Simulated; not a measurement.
# Sr2ZnN2, r2SCAN: a self-consistent calculation at fixed positions

Program: an electronic-structure code (development build), plane waves with its own PAW datasets. The cell is strained, with displaced atoms. It was generated, and needn't be a real material.

## Input

Lengths are in Å, energies in eV and positions fractional. Keys for the starting density, mixing and convergence are left out.

```yaml
crystal:
  lattice:
    - [-0.000844, 3.94493, -0.004264]
    - [3.93804, -0.000844, -0.000903]
    - [1.970112, 1.979193, -6.637221]
  atoms:
    - { symbol: Sr, position: [0.3098, 0.357865, 0.329765] }
    - { symbol: Sr, position: [0.652891, 0.65973, 0.675306] }
    - { symbol: Zn, position: [0.99274, 0.027365, 0.996918] }
    - { symbol: "N", position: [0.112639, 0.157334, 0.702762] }
    - { symbol: "N", position: [0.855295, 0.843468, 0.297621] }
kpoints:
  mp_grid: { grid: [5, 5, 3], shift: [0.0, 0.0, 0.0] }
magnetization:
  spin_polarized: false
scf:
  occupations: { method: tetrahedron }
  lower_state_search: "off"
hamiltonian:
  pseudopotentials: { kind: paw }
  xc: r2scan
basis:
  ecutwfc: 500
```

## Result

- Free energy: -11208.6916 eV per cell, -2241.7383 eV per atom (its zero depends on the PAW datasets)
- Valence electrons: 42
- k-points at the start of the run: 38
- Spin: not polarised

Electrons near each atom are the smooth valence density's integral over a sphere (radii in Å: Sr 1.40, Zn 1.40, N 1.02). The spheres may overlap, only waves up to 11 Å⁻¹ are summed, and the values aren't ionic charges.

| Atom | Electrons |
|---|---|
| Sr 1 | 8.09 |
| Sr 2 | 8.08 |
| Zn 3 | 11.47 |
| N 4 | 4.70 |
| N 5 | 4.68 |

Long-wave Fourier components of the smooth valence density, as the integral over the cell of the density times exp(-iG·r), in electrons:

| h k l | d, Å | Re | Im |
|---|---|---|---|
| 0 0 1 | 6.635 | 0.39 | 0.33 |
| 1 0 1 | 3.784 | 6.93 | 0.36 |
| 1 0 0 | 3.779 | 9.61 | 0.35 |
| 0 1 1 | 3.776 | 9.36 | -1.07 |
| 0 1 0 | 3.775 | 7.05 | -1.25 |
| 0 0 2 | 3.317 | -3.70 | 0.55 |
| 1 0 2 | 2.947 | 10.6 | 0.81 |
| 0 1 2 | 2.942 | 11.0 | -1.86 |
| 1 0 -1 | 2.941 | 11.2 | 0.80 |
| 0 1 -1 | 2.941 | 10.6 | -1.93 |
| 1 -1 0 | 2.788 | 22.5 | 3.84 |
| 1 1 1 | 2.786 | 22.9 | 0.15 |
| 1 -1 1 | 2.571 | 2.04 | 1.10 |
| 1 1 2 | 2.571 | 1.68 | -0.98 |

This state isn't known to be the ground state.
